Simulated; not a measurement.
# Ti2Ta4, PBEsol: a self-consistent calculation at fixed positions

Program: an electronic-structure code (development build), plane waves with its own PAW datasets. The cell is a known structure type with other elements put in, at an estimated volume. It was generated, and needn't be a real material.

## Input

Lengths are in Å, energies in eV and positions fractional. Keys for the starting density, mixing and convergence are left out.

```yaml
crystal:
  lattice:
    - [0.0, 4.947107, 0.0]
    - [6.101142, -2.473554, 0.0]
    - [2.641677, 0.0, -5.639371]
  atoms:
    - { symbol: Ti, position: [0.818, 0.636, 0.631] }
    - { symbol: Ti, position: [0.182, 0.364, 0.369] }
    - { symbol: Ta, position: [0.145, 0.29, 0.895] }
    - { symbol: Ta, position: [0.855, 0.71, 0.105] }
    - { symbol: Ta, position: [0.524, 0.048, 0.743] }
    - { symbol: Ta, position: [0.476, 0.952, 0.257] }
kpoints:
  mp_grid: { grid: [4, 3, 3], shift: [0.0, 0.0, 0.0] }
magnetization:
  spin_polarized: false
scf:
  occupations: { method: fermi_dirac, width: 0.0581 }
  lower_state_search: "off"
hamiltonian:
  pseudopotentials: { kind: paw }
  xc: pbesol
basis:
  ecutwfc: 420
```

## Result

- Free energy: -44163.3365 eV per cell, -7360.5561 eV per atom (its zero depends on the PAW datasets)
- Energy extrapolated to zero smearing: -44163.2610 eV per cell
- Valence electrons: 76
- k-points at the start of the run: 19
- Spin: not polarised

Electrons near each atom are the smooth valence density's integral over a sphere (radii in Å: Ti 1.40, Ta 1.40). The spheres may overlap, only waves up to 11 Å⁻¹ are summed, and the values aren't ionic charges.

| Atom | Electrons |
|---|---|
| Ti 1 | 10.42 |
| Ti 2 | 10.42 |
| Ta 3 | 10.73 |
| Ta 4 | 10.73 |
| Ta 5 | 10.70 |
| Ta 6 | 10.70 |

Long-wave Fourier components of the smooth valence density, as its integral over the cell times exp(-iG·r), in electrons:

| h k l | d, Å | Re | Im |
|---|---|---|---|
| 0 0 1 | 5.639 | 1.82 | 0.00 |
| 0 1 0 | 5.525 | 1.39 | 0.00 |
| 0 1 1 | 5.201 | 11.2 | 0.00 |
| 1 0 0 | 4.515 | 0.72 | 0.00 |
| 1 -1 0 | 4.515 | 0.72 | 0.00 |
| 1 0 1 | 3.867 | -1.99 | 0.00 |
| 1 -1 -1 | 3.867 | -1.99 | 0.00 |
| 0 1 -1 | 3.307 | -0.76 | 0.00 |
| 1 0 -1 | 3.260 | 8.63 | 0.00 |
| 1 -1 1 | 3.260 | 8.64 | 0.00 |
| 0 1 2 | 3.100 | 10.5 | 0.00 |
| 1 1 1 | 3.084 | 1.08 | 0.00 |
| 1 -2 -1 | 3.084 | 1.08 | 0.00 |
| 0 2 1 | 3.043 | 6.01 | 0.00 |

This state isn't known to be the ground state.
